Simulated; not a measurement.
# TaAl3, PBE: a self-consistent calculation at fixed positions

Program: an electronic-structure code (development build), plane waves with its own PAW datasets. The cell is a slab in vacuum. It was generated, and needn't be a real material.

## Input

Lengths are in Å, energies in eV and positions fractional. Keys for the starting density, mixing and convergence are left out.

```yaml
crystal:
  lattice:
    - [3.9474, 0.0, 0.0]
    - [2.008196, 7.116454, 0.0]
    - [0.0, 0.0, 14.391162]
  atoms:
    - { symbol: Ta, position: [0.482684, 0.139892, 0.079211] }
    - { symbol: Al, position: [0.80726, 0.388282, 0.142175] }
    - { symbol: Al, position: [0.26165, 0.561661, 0.024117] }
    - { symbol: Al, position: [0.55141, 0.777497, 0.089827] }
kpoints:
  mp_grid: { grid: [5, 3, 1], shift: [0.0, 0.5, 0.0] }
magnetization:
  spin_polarized: false
scf:
  occupations: { method: fermi_dirac }
  lower_state_search: "off"
hamiltonian:
  pseudopotentials: { kind: paw }
  xc: pbe
basis:
  ecutwfc: 420
```

## Result

- Free energy: -11537.5535 eV per cell, -2884.3884 eV per atom (its zero depends on the PAW datasets)
- Energy extrapolated to zero smearing: -11537.4347 eV per cell
- Valence electrons: 22
- k-points at the start of the run: 8
- Spin: not polarised

Electrons near each atom are the smooth valence density's integral over a sphere (radii in Å: Ta 1.40, Al 1.40). The spheres may overlap, only waves up to 11 Å⁻¹ are summed, and the values aren't ionic charges.

| Atom | Electrons |
|---|---|
| Ta 1 | 10.84 |
| Al 2 | 1.92 |
| Al 3 | 1.89 |
| Al 4 | 2.03 |

Long-wave Fourier components of the smooth valence density, as its integral over the cell times exp(-iG·r), in electrons:

| h k l | d, Å | Re | Im |
|---|---|---|---|
| 0 0 1 | 14.391 | 17.9 | -10.1 |
| 0 0 2 | 7.196 | 8.79 | -14.5 |
| 0 1 0 | 7.117 | 3.83 | -7.07 |
| 0 1 1 | 6.379 | -0.37 | -7.72 |
| 0 1 -1 | 6.379 | 7.34 | -3.68 |
| 0 1 2 | 5.060 | -3.55 | -6.39 |
| 0 1 -2 | 5.060 | 8.07 | 1.23 |
| 0 0 3 | 4.797 | 0.52 | -12.8 |
| 0 1 3 | 3.978 | -5.42 | -4.15 |
| 0 1 -3 | 3.978 | 5.79 | 5.13 |
| 1 1 0 | 3.808 | -5.43 | 4.66 |
| 1 0 0 | 3.799 | -8.75 | -0.68 |
| 1 1 1 | 3.682 | -2.92 | 6.88 |
| 1 1 -1 | 3.682 | -6.43 | 1.68 |

This state isn't known to be the ground state.
